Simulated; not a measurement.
# Si, PBE: a self-consistent calculation at fixed positions

Program: an electronic-structure code (development build), plane waves with its own PAW datasets. The system is an isolated atom, molecule or cluster in a periodic box.

## Input

Lengths are in Å, energies in eV and positions fractional. Keys for the starting density, mixing and convergence are left out.

```yaml
crystal:
  lattice:
    - [7.285734, 0.0, 0.0]
    - [0.0, 7.285734, 0.0]
    - [0.0, 0.0, 7.285734]
  atoms:
    - { symbol: Si, position: [0.5, 0.5, 0.5], spin: 2.0 }
kpoints:
  mp_grid: { grid: [1, 1, 1], shift: [0.0, 0.0, 0.0] }
magnetization:
  spin_polarized: true
scf:
  occupations: { method: fermi_dirac, width: 0.0594 }
hamiltonian:
  pseudopotentials: { kind: paw }
  xc: pbe
basis:
  ecutwfc: 420
```

## Result

- Free energy: -631.2579 eV per cell, -631.2579 eV per atom (its zero depends on the PAW datasets)
- Energy extrapolated to zero smearing: -631.2012 eV per cell
- Valence electrons: 4
- k-points at the start of the run: 1
- Spin: collinear
- Total spin moment of the cell: about 2.0 μB

Electrons near each atom are the smooth valence density's integral over a sphere (radii in Å: Si 1.40). The spheres may overlap, only waves up to 11 Å⁻¹ are summed, and the values aren't ionic charges. The spin moments are the program's own, from other spheres that don't overlap.

| Atom | Electrons | Spin moment, μB |
|---|---|---|
| Si 1 | 2.57 | 1.98 |

Long-wave Fourier components of the smooth valence density, as its integral over the cell times exp(-iG·r), in electrons:

| h k l | d, Å | Re | Im |
|---|---|---|---|
| 0 0 1 | 7.286 | -3.14 | 0.00 |
| 0 1 0 | 7.286 | -3.14 | 0.00 |
| 1 0 0 | 7.286 | -3.14 | 0.00 |
| 0 1 1 | 5.152 | 2.47 | 0.00 |
| 0 1 -1 | 5.152 | 2.47 | 0.00 |
| 1 0 1 | 5.152 | 2.47 | 0.00 |
| 1 0 -1 | 5.152 | 2.47 | 0.00 |
| 1 1 0 | 5.152 | 2.47 | 0.00 |
| 1 -1 0 | 5.152 | 2.47 | 0.00 |
| 1 1 1 | 4.206 | -1.96 | 0.00 |
| 1 1 -1 | 4.206 | -1.96 | 0.00 |
| 1 -1 1 | 4.206 | -1.96 | 0.00 |
| 1 -1 -1 | 4.206 | -1.96 | 0.00 |
| 0 0 2 | 3.643 | 1.54 | 0.00 |

This state isn't known to be the ground state.
